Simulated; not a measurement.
# Mn5O5, a composed functional: a self-consistent calculation at fixed positions

Program: an electronic-structure code (development build), plane waves with its own PAW datasets. The cell is a slab in vacuum. It was generated, and needn't be a real material.

## Input

Lengths are in Å, energies in eV and positions fractional. Keys for the starting density, mixing and convergence are left out.

```yaml
crystal:
  lattice:
    - [5.560729, 0.0, 0.0]
    - [-0.83105, 3.08321, 0.0]
    - [0.0, 0.0, 21.581746]
  atoms:
    - { symbol: Mn, position: [0.680153, 0.204306, 0.049176], spin: 4.5 }
    - { symbol: Mn, position: [0.210903, 0.485906, 0.110899], spin: 4.5 }
    - { symbol: Mn, position: [0.75384, 0.778972, 0.171269], spin: 4.5 }
    - { symbol: Mn, position: [0.345734, 0.063666, 0.23443], spin: 4.5 }
    - { symbol: Mn, position: [0.872558, 0.408651, 0.304501], spin: 4.5 }
    - { symbol: O, position: [0.389622, 0.569178, 0.024101] }
    - { symbol: O, position: [0.940726, 0.84965, 0.073644] }
    - { symbol: O, position: [0.473831, 0.090985, 0.141799] }
    - { symbol: O, position: [0.012097, 0.381165, 0.205254] }
    - { symbol: O, position: [0.612231, 0.645427, 0.266798] }
kpoints:
  mp_grid: { grid: [4, 6, 1], shift: [0.0, 0.5, 0.0] }
magnetization:
  spin_polarized: true
scf:
  occupations: { method: fermi_dirac }
hamiltonian:
  pseudopotentials: { kind: paw }
  xc: { exchange: r2scan, correlation: pbesol }
basis:
  ecutwfc: 500
```

## Result

- Free energy: -22390.0028 eV per cell, -2239.0003 eV per atom (its zero depends on the PAW datasets)
- Energy extrapolated to zero smearing: -22389.9698 eV per cell
- Valence electrons: 105
- k-points at the start of the run: 12
- Spin: collinear
- Total spin moment of the cell: about 4.6 μB

Electrons near each atom are the smooth valence density's integral over a sphere (radii in Å: Mn 1.40, O 0.95). The spheres may overlap, only waves up to 11 Å⁻¹ are summed, and the values aren't ionic charges. The spin moments are the program's own, from other spheres that don't overlap.

| Atom | Electrons | Spin moment, μB |
|---|---|---|
| Mn 1 | 13.84 | 3.98 |
| Mn 2 | 14.01 | 4.01 |
| Mn 3 | 14.06 | -4.15 |
| Mn 4 | 13.89 | -4.10 |
| Mn 5 | 13.87 | 3.96 |
| O 6 | 5.50 | -0.23 |
| O 7 | 5.63 | 0.00 |
| O 8 | 5.72 | -0.03 |
| O 9 | 5.64 | -0.02 |
| O 10 | 5.69 | 0.00 |

Long-wave Fourier components of the smooth valence density, as its integral over the cell times exp(-iG·r), in electrons:

| h k l | d, Å | Re | Im |
|---|---|---|---|
| 0 0 1 | 21.582 | 45.2 | -75.7 |
| 0 0 2 | 10.791 | -21.7 | -42.4 |
| 0 0 3 | 7.194 | -5.87 | -2.89 |
| 0 0 4 | 5.395 | 7.05 | -16.1 |
| 1 0 0 | 5.369 | -3.66 | 11.2 |
| 1 0 1 | 5.210 | 0.38 | 0.22 |
| 1 0 -1 | 5.210 | -15.3 | 0.91 |
| 1 0 2 | 4.807 | -7.97 | 3.52 |
| 1 0 -2 | 4.807 | -0.37 | -7.29 |
| 0 0 5 | 4.316 | -8.45 | -15.4 |
| 1 0 3 | 4.303 | 0.61 | 8.22 |
| 1 0 -3 | 4.303 | 1.44 | 11.5 |
| 1 0 4 | 3.806 | -0.97 | -2.12 |
| 1 0 -4 | 3.806 | -19.2 | 7.22 |

This state isn't known to be the ground state.
